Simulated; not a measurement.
# Ga4Cl8H4, r2SCAN: a self-consistent calculation at fixed positions

Program: an electronic-structure code (development build), plane waves with its own PAW datasets. The cell is strained, with displaced atoms. It was generated, and needn't be a real material.

## Input

Lengths are in Å, energies in eV and positions fractional. Keys for the starting density, mixing and convergence are left out.

```yaml
crystal:
  lattice:
    - [6.141681, -0.11964, -0.163327]
    - [3.185919, -5.967755, -0.208104]
    - [0.861578, -0.221098, -9.786977]
  atoms:
    - { symbol: Ga, position: [0.324813, 0.738695, 0.421221] }
    - { symbol: Ga, position: [0.929308, 0.743477, 0.076698] }
    - { symbol: Ga, position: [0.673731, 0.265033, 0.580222] }
    - { symbol: Ga, position: [0.06534, 0.258939, 0.916931] }
    - { symbol: Cl, position: [0.963523, 0.775008, 0.416385] }
    - { symbol: Cl, position: [0.260304, 0.77507, 0.085586] }
    - { symbol: Cl, position: [0.03216, 0.225853, 0.578487] }
    - { symbol: Cl, position: [0.745366, 0.219428, 0.921507] }
    - { symbol: Cl, position: [0.433251, 0.638251, 0.643575] }
    - { symbol: Cl, position: [0.92337, 0.640407, 0.860727] }
    - { symbol: Cl, position: [0.555116, 0.366265, 0.3595] }
    - { symbol: Cl, position: [0.075531, 0.358423, 0.146652] }
    - { symbol: H, position: [0.420457, 0.883529, 0.364816] }
    - { symbol: H, position: [0.703516, 0.877893, 0.13543] }
    - { symbol: H, position: [0.580787, 0.125057, 0.630409] }
    - { symbol: H, position: [0.298468, 0.114823, 0.867871] }
kpoints:
  mp_grid: { grid: [4, 3, 2], shift: [0.5, 0.0, 0.0] }
magnetization:
  spin_polarized: false
scf:
  occupations: { method: fermi_dirac }
  lower_state_search: "off"
hamiltonian:
  pseudopotentials: { kind: paw }
  xc: r2scan
basis:
  ecutwfc: 500
```

## Result

- Free energy: -23905.8624 eV per cell, -1494.1164 eV per atom (its zero depends on the PAW datasets)
- Energy extrapolated to zero smearing: -23905.8624 eV per cell
- Valence electrons: 112
- k-points at the start of the run: 12
- Spin: not polarised

Electrons near each atom are the smooth valence density's integral over a sphere (radii in Å: Ga 1.40, Cl 1.28, H 0.66). The spheres may overlap, only waves up to 11 Å⁻¹ are summed, and the values aren't ionic charges.

| Atom | Electrons |
|---|---|
| Ga 1 | 12.53 |
| Ga 2 | 12.50 |
| Ga 3 | 12.63 |
| Ga 4 | 12.50 |
| Cl 5 | 6.29 |
| Cl 6 | 6.27 |
| Cl 7 | 6.31 |
| Cl 8 | 6.30 |
| Cl 9 | 6.28 |
| Cl 10 | 6.28 |
| Cl 11 | 6.28 |
| Cl 12 | 6.25 |
| H 13 | 0.75 |
| H 14 | 0.81 |
| H 15 | 0.79 |
| H 16 | 0.80 |

Long-wave Fourier components of the smooth valence density, as its integral over the cell times exp(-iG·r), in electrons:

| h k l | d, Å | Re | Im |
|---|---|---|---|
| 0 0 1 | 9.754 | -0.16 | -0.10 |
| 0 1 0 | 5.901 | -11.5 | 0.14 |
| 1 1 0 | 5.498 | 18.5 | -0.11 |
| 1 0 0 | 5.345 | 18.1 | 0.09 |
| 0 1 1 | 5.144 | 21.5 | 0.24 |
| 1 1 1 | 5.058 | -20.3 | 0.37 |
| 0 1 -1 | 4.959 | -19.3 | 0.42 |
| 0 0 2 | 4.877 | 29.6 | 0.40 |
| 1 0 1 | 4.854 | 20.0 | 0.92 |
| 1 1 -1 | 4.559 | -37.8 | -0.09 |
| 1 0 -1 | 4.536 | 37.5 | 0.52 |
| 1 1 2 | 3.889 | 16.6 | -0.19 |
| 0 1 2 | 3.838 | 2.28 | 0.45 |
| 1 0 2 | 3.756 | 17.0 | 1.72 |

This state isn't known to be the ground state.
